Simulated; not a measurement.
# Cu2O4Ca4Br4, BLYP: a self-consistent calculation at fixed positions

Program: an electronic-structure code (development build), plane waves with its own PAW datasets. The cell is a slab in vacuum. It was generated, and needn't be a real material.

## Input

Lengths are in Å, energies in eV and positions fractional. Keys for the starting density, mixing and convergence are left out.

```yaml
crystal:
  lattice:
    - [4.187993, 0.0, 0.0]
    - [2.395781, -7.963102, 0.0]
    - [0.0, 0.0, 18.322993]
  atoms:
    - { symbol: Cu, position: [0.989354, 0.037441, 0.061342] }
    - { symbol: Cu, position: [0.913881, 0.161515, 0.271624] }
    - { symbol: O, position: [0.48129, 0.031791, 0.06001] }
    - { symbol: O, position: [0.414389, 0.155827, 0.270528] }
    - { symbol: O, position: [0.945203, 0.098809, 0.171941] }
    - { symbol: O, position: [0.898295, 0.224516, 0.375298] }
    - { symbol: Ca, position: [0.376893, 0.289312, 0.146873] }
    - { symbol: Ca, position: [0.26343, 0.406473, 0.359095] }
    - { symbol: Ca, position: [0.551357, 0.89831, 0.188032] }
    - { symbol: Ca, position: [0.485198, 0.027801, 0.402756] }
    - { symbol: Br, position: [0.14632, 0.689688, 0.100479] }
    - { symbol: Br, position: [0.080498, 0.81626, 0.308665] }
    - { symbol: Br, position: [0.8014, 0.37984, 0.025019] }
    - { symbol: Br, position: [0.73807, 0.50161, 0.233437] }
kpoints:
  mp_grid: { grid: [5, 3, 1], shift: [0.5, 0.0, 0.0] }
magnetization:
  spin_polarized: false
scf:
  occupations: { method: gaussian, width: 0.0587 }
  lower_state_search: "off"
hamiltonian:
  pseudopotentials: { kind: paw }
  xc: blyp
basis:
  ecutwfc: 420
```

## Result

- Free energy: -34027.1784 eV per cell, -2430.5127 eV per atom (its zero depends on the PAW datasets)
- Energy extrapolated to zero smearing: -34027.1699 eV per cell
- Valence electrons: 130
- k-points at the start of the run: 8
- Spin: not polarised

Electrons near each atom are the smooth valence density's integral over a sphere (radii in Å: Cu 1.40, O 0.95, Ca 1.40, Br 1.40). The spheres may overlap, only waves up to 11 Å⁻¹ are summed, and the values aren't ionic charges.

| Atom | Electrons |
|---|---|
| Cu 1 | 18.24 |
| Cu 2 | 18.94 |
| O 3 | 5.49 |
| O 4 | 5.60 |
| O 5 | 5.63 |
| O 6 | 5.56 |
| Ca 7 | 8.39 |
| Ca 8 | 8.35 |
| Ca 9 | 8.37 |
| Ca 10 | 8.30 |
| Br 11 | 6.04 |
| Br 12 | 6.11 |
| Br 13 | 5.97 |
| Br 14 | 6.13 |

Long-wave Fourier components of the smooth valence density, as its integral over the cell times exp(-iG·r), in electrons:

| h k l | d, Å | Re | Im |
|---|---|---|---|
| 0 0 1 | 18.323 | 24.6 | -91.6 |
| 0 0 2 | 9.162 | -19.9 | -12.2 |
| 0 1 0 | 7.963 | 37.6 | -37.4 |
| 0 1 1 | 7.303 | -15.0 | -24.5 |
| 0 1 -1 | 7.303 | 40.1 | 24.3 |
| 0 0 3 | 6.108 | 18.0 | -14.7 |
| 0 1 2 | 6.010 | 7.43 | -1.01 |
| 0 1 -2 | 6.010 | -5.63 | 21.2 |
| 0 1 3 | 4.846 | 5.34 | -22.7 |
| 0 1 -3 | 4.846 | 0.62 | -1.19 |
| 0 0 4 | 4.581 | -1.61 | -23.8 |
| 1 1 0 | 4.086 | 16.8 | -4.10 |
| 1 0 0 | 4.010 | 18.0 | 3.89 |
| 1 1 1 | 3.988 | 11.0 | -13.6 |

This state isn't known to be the ground state.
